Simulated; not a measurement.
# W, a composed functional: a self-consistent calculation at fixed positions

Program: an electronic-structure code (development build), plane waves with its own PAW datasets. The cell is a known structure type with other elements put in, at an estimated volume. It was generated, and needn't be a real material.

## Input

Lengths are in Å, energies in eV and positions fractional. Keys for the starting density, mixing and convergence are left out.

```yaml
crystal:
  lattice:
    - [0.0, 2.706728, 0.0]
    - [2.706728, 0.0, 0.0]
    - [1.353364, 1.353364, -2.076141]
  atoms:
    - { symbol: W, position: [0.0, 0.0, 0.0] }
kpoints:
  mp_grid: { grid: [5, 5, 5], shift: [0, 0, 0] }
magnetization:
  spin_polarized: false
scf:
  occupations: { method: fermi_dirac }
hamiltonian:
  pseudopotentials: { kind: paw }
  xc:
    exchange: hjs_pbesol
    correlation: pbesol
    exx: { coeff: 0.242, omega: 0.269 }
basis:
  ecutwfc: 420
```

## Result

The hybrid ran on the mesh above. Its free energy and density were then corrected to a 8×8×8 mesh, by adding the change that a PBEsol run showed between the two meshes.

- Free energy: -10288.9288 eV per cell, -10288.9288 eV per atom (its zero depends on the PAW datasets)
- Valence electrons: 14
- k-points at the start of the run: 18
- Spin: not polarised

Electrons near each atom are the smooth valence density's integral over a sphere (radii in Å: W 1.40). The spheres may overlap, only waves up to 11 Å⁻¹ are summed, and the values aren't ionic charges.

| Atom | Electrons |
|---|---|
| W 1 | 12.82 |

Long-wave Fourier components of the smooth valence density, as its integral over the cell times exp(-iG·r), in electrons:

| h k l | d, Å | Re | Im |
|---|---|---|---|
| 0 1 0 | 2.268 | 4.88 | 0.00 |
| 0 1 1 | 2.268 | 4.88 | 0.00 |
| 1 0 0 | 2.268 | 4.88 | 0.00 |
| 1 0 1 | 2.268 | 4.88 | 0.00 |
| 0 0 1 | 2.076 | 4.17 | 0.00 |
| 1 1 1 | 1.914 | 3.44 | 0.00 |
| 1 -1 0 | 1.914 | 3.44 | 0.00 |
| 1 1 0 | 1.407 | 1.45 | 0.00 |
| 1 1 2 | 1.407 | 1.45 | 0.00 |
| 1 -1 1 | 1.407 | 1.45 | 0.00 |
| 1 -1 -1 | 1.407 | 1.45 | 0.00 |
| 0 2 1 | 1.353 | 1.31 | 0.00 |
| 2 0 1 | 1.353 | 1.31 | 0.00 |
| 0 1 2 | 1.232 | 0.72 | 0.00 |

This state isn't known to be the ground state.
